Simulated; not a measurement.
# Al2O6H3Cr, a composed functional: a self-consistent calculation at fixed positions

Program: an electronic-structure code (development build), plane waves with its own PAW datasets. The cell is a stack of two films. It was generated, and needn't be a real material.

## Input

Lengths are in Å, energies in eV and positions fractional. Keys for the starting density, mixing and convergence are left out.

```yaml
crystal:
  lattice:
    - [2.904957, -0.009181, 0.043132]
    - [0.013349, -4.184605, -0.016132]
    - [0.129234, 0.033244, 8.739032]
  atoms:
    - { symbol: Al, position: [0.522194, 0.193045, 0.442452] }
    - { symbol: Al, position: [0.04971, 0.690047, 0.275909] }
    - { symbol: O, position: [0.991552, 0.207113, 0.319325] }
    - { symbol: O, position: [0.539895, 0.70231, 0.396514] }
    - { symbol: O, position: [0.022765, 0.210092, 0.565082] }
    - { symbol: O, position: [0.48322, 0.676642, 0.154739] }
    - { symbol: H, position: [0.532631, 0.052493, 0.033438] }
    - { symbol: H, position: [0.514287, 0.556168, 0.084824] }
    - { symbol: Cr, position: [0.239301, 0.375517, 0.771737] }
    - { symbol: O, position: [0.760001, 0.148322, 0.837813] }
    - { symbol: O, position: [0.758215, 0.640009, 0.706117] }
    - { symbol: H, position: [0.709429, 0.853432, 0.772015] }
kpoints:
  mp_grid: { grid: [6, 4, 2], shift: [0.0, 0.5, 0.0] }
magnetization:
  spin_polarized: true
scf:
  occupations: { method: fermi_dirac }
hamiltonian:
  pseudopotentials: { kind: paw }
  xc: { exchange: rpbe, correlation: lyp }
basis:
  ecutwfc: 420
```

## Result

- Free energy: -7932.8287 eV per cell, -661.0691 eV per atom (its zero depends on the PAW datasets)
- Energy extrapolated to zero smearing: -7932.8009 eV per cell
- Valence electrons: 59
- k-points at the start of the run: 24
- Spin: collinear
- Total spin moment of the cell: about 3.0 μB

Electrons near each atom are the smooth valence density's integral over a sphere (radii in Å: Al 1.40, O 0.95, H 0.66, Cr 1.40). The spheres may overlap, only waves up to 11 Å⁻¹ are summed, and the values aren't ionic charges. The spin moments are the program's own, from other spheres that don't overlap.

| Atom | Electrons | Spin moment, μB |
|---|---|---|
| Al 1 | 4.26 | 0.00 |
| Al 2 | 4.58 | 0.00 |
| O 3 | 5.91 | -0.02 |
| O 4 | 5.94 | 0.00 |
| O 5 | 5.82 | -0.05 |
| O 6 | 6.22 | 0.02 |
| H 7 | 0.47 | 0.38 |
| H 8 | 1.66 | 0.00 |
| Cr 9 | 14.49 | 1.91 |
| O 10 | 5.78 | -0.03 |
| O 11 | 5.86 | 0.00 |
| H 12 | 0.93 | 0.01 |

Long-wave Fourier components of the smooth valence density, as its integral over the cell times exp(-iG·r), in electrons:

| h k l | d, Å | Re | Im |
|---|---|---|---|
| 0 0 1 | 8.736 | -6.92 | 9.23 |
| 0 0 2 | 4.368 | -17.8 | 5.85 |
| 0 1 0 | 4.184 | -8.65 | -7.75 |
| 0 1 -1 | 3.785 | -11.6 | 6.78 |
| 0 1 1 | 3.762 | 10.9 | -3.39 |
| 0 1 -2 | 3.034 | 1.63 | 0.13 |
| 0 1 2 | 3.010 | 15.0 | 6.43 |
| 0 0 3 | 2.912 | -4.43 | -12.1 |
| 1 0 0 | 2.904 | 0.00 | 0.59 |
| 1 0 1 | 2.780 | -4.23 | 4.50 |
| 1 0 -1 | 2.732 | -6.55 | -5.53 |
| 1 0 2 | 2.452 | -2.24 | 3.31 |
| 0 1 -3 | 2.399 | -5.47 | -6.51 |
| 1 1 0 | 2.393 | -2.31 | -9.18 |

This state isn't known to be the ground state.
